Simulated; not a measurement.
# Cu4S8Yb4, r2SCAN: a self-consistent calculation at fixed positions

Program: an electronic-structure code (development build), plane waves with its own PAW datasets. The cell is a known structure type with other elements put in, at an estimated volume. It was generated, and needn't be a real material.

## Input

Lengths are in Å, energies in eV and positions fractional. Keys for the starting density, mixing and convergence are left out.

```yaml
crystal:
  lattice:
    - [13.38366762, 0.0, 0.0]
    - [0.0, 3.97543553, 0.0]
    - [0.0, 0.0, 6.31280513]
  atoms:
    - { symbol: Cu, position: [0.4456, 0.25, 0.3921] }
    - { symbol: Cu, position: [0.0544, 0.75, 0.8921] }
    - { symbol: Cu, position: [0.9456, 0.25, 0.1079] }
    - { symbol: Cu, position: [0.5544, 0.75, 0.6079] }
    - { symbol: S, position: [0.4611, 0.25, 0.7607] }
    - { symbol: S, position: [0.0389, 0.75, 0.2607] }
    - { symbol: S, position: [0.9611, 0.25, 0.7393] }
    - { symbol: S, position: [0.5389, 0.75, 0.2393] }
    - { symbol: S, position: [0.2917, 0.25, 0.2287] }
    - { symbol: S, position: [0.2083, 0.75, 0.7287] }
    - { symbol: S, position: [0.7917, 0.25, 0.2713] }
    - { symbol: S, position: [0.7083, 0.75, 0.7713] }
    - { symbol: Yb, position: [0.13466, 0.25, 0.49373] }
    - { symbol: Yb, position: [0.36534, 0.75, 0.99373] }
    - { symbol: Yb, position: [0.63466, 0.25, 0.00627] }
    - { symbol: Yb, position: [0.86534, 0.75, 0.50627] }
kpoints:
  mp_grid: { grid: [2, 5, 3], shift: [0.5, 0.0, 0.0] }
magnetization:
  spin_polarized: false
scf:
  occupations: { method: fermi_dirac }
  lower_state_search: standard
hamiltonian:
  pseudopotentials: { kind: paw }
  xc: r2scan
basis:
  ecutwfc: 500
```

## Result

- Free energy: -89017.0523 eV per cell, -5563.5658 eV per atom (its zero depends on the PAW datasets)
- Energy extrapolated to zero smearing: -89016.6570 eV per cell
- Valence electrons: 220
- k-points at the start of the run: 6
- Spin: not polarised

Electrons near each atom are the smooth valence density's integral over a sphere (radii in Å: Cu 1.40, S 1.32, Yb 1.40). The spheres may overlap, only waves up to 11 Å⁻¹ are summed, and the values aren't ionic charges.

| Atom | Electrons |
|---|---|
| Cu 1 | 18.48 |
| Cu 2 | 18.48 |
| Cu 3 | 18.48 |
| Cu 4 | 18.48 |
| S 5 | 5.44 |
| S 6 | 5.44 |
| S 7 | 5.44 |
| S 8 | 5.44 |
| S 9 | 5.45 |
| S 10 | 5.45 |
| S 11 | 5.45 |
| S 12 | 5.45 |
| Yb 13 | 22.00 |
| Yb 14 | 22.00 |
| Yb 15 | 22.00 |
| Yb 16 | 22.00 |

Long-wave Fourier components of the smooth valence density, as the integral over the cell of the density times exp(-iG·r), in electrons:

| h k l | d, Å | Re | Im |
|---|---|---|---|
| 2 0 0 | 6.692 | 44.8 | 0.00 |
| 1 0 1 | 5.710 | -6.45 | 0.00 |
| 1 0 -1 | 5.710 | -6.45 | 0.00 |
| 2 0 1 | 4.592 | 24.1 | 0.00 |
| 2 0 -1 | 4.592 | -24.1 | 0.00 |
| 3 0 1 | 3.643 | 85.4 | 0.00 |
| 3 0 -1 | 3.643 | 85.4 | 0.00 |
| 2 1 0 | 3.418 | -18.4 | 0.00 |
| 2 -1 0 | 3.418 | 18.4 | 0.00 |
| 0 1 1 | 3.364 | -40.9 | 0.00 |
| 0 1 -1 | 3.364 | 40.9 | 0.00 |
| 4 0 0 | 3.346 | -42.0 | 0.00 |
| 1 1 1 | 3.263 | 65.2 | 0.00 |
| 1 1 -1 | 3.263 | 65.2 | 0.00 |

This state isn't known to be the ground state.
